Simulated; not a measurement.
# RhLiO2, a composed functional: a self-consistent calculation at fixed positions

Program: an electronic-structure code (development build), plane waves with its own PAW datasets. The cell matches entry 1008161 of the Crystallography Open Database, at 1.013 times its volume per atom.

## Input

Lengths are in Å, energies in eV and positions fractional. Keys for the starting density, mixing and convergence are left out.

```yaml
crystal:
  lattice:
    - [3.032692, 0.0, 0.0]
    - [-1.516346, 2.626391, 0.0]
    - [-1.516346, 0.875464, 4.786702]
  atoms:
    - { symbol: Rh, position: [0.0, 0.0, 0.0], spin: 1.0 }
    - { symbol: Li, position: [0.5, 0.5, 0.5] }
    - { symbol: O, position: [0.25, 0.75, 0.75] }
    - { symbol: O, position: [0.75, 0.25, 0.25] }
kpoints:
  mp_grid: { grid: [4, 4, 2], shift: [0, 0, 0] }
magnetization:
  spin_polarized: true
scf:
  occupations: { method: fermi_dirac }
hamiltonian:
  pseudopotentials: { kind: paw }
  xc: { exchange: pbe, correlation: pbe, exx: { coeff: 0.414 } }
basis:
  ecutwfc: 420
```

## Result

The hybrid ran on the mesh above. Its free energy and density were then corrected to a 7×7×4 mesh, by adding the change that a PBE run showed between the two meshes.

- Free energy: -7745.0968 eV per cell, -1936.2742 eV per atom (its zero depends on the PAW datasets)
- Valence electrons: 32
- k-points at the start of the run: 14
- Spin: collinear, with every site's spin moment under 0.01 μB

Electrons near each atom are the smooth valence density's integral over a sphere (radii in Å: Rh 1.40, Li 1.40, O 0.95). The spheres may overlap, only waves up to 11 Å⁻¹ are summed, and the values aren't ionic charges.

| Atom | Electrons |
|---|---|
| Rh 1 | 16.31 |
| Li 2 | 3.28 |
| O 3 | 5.70 |
| O 4 | 5.70 |

Long-wave Fourier components of the smooth valence density, as its integral over the cell times exp(-iG·r), in electrons:

| h k l | d, Å | Re | Im |
|---|---|---|---|
| 0 0 1 | 4.787 | 11.4 | 0.00 |
| 0 1 0 | 2.583 | 7.51 | 0.00 |
| 1 0 0 | 2.583 | 7.51 | 0.00 |
| 1 -1 -1 | 2.583 | 7.52 | 0.00 |
| 0 1 1 | 2.467 | 2.76 | 0.00 |
| 1 0 -1 | 2.467 | 2.76 | 0.00 |
| 1 -1 0 | 2.467 | 2.76 | 0.00 |
| 0 0 2 | 2.393 | 2.73 | 0.00 |
| 0 1 -1 | 2.120 | 15.3 | 0.00 |
| 1 0 1 | 2.120 | 15.3 | 0.00 |
| 1 -1 -2 | 2.120 | 15.3 | 0.00 |
| 0 1 2 | 1.938 | 4.96 | 0.00 |
| 1 0 -2 | 1.938 | 4.96 | 0.00 |
| 1 -1 1 | 1.938 | 4.97 | 0.00 |

This state isn't known to be the ground state.
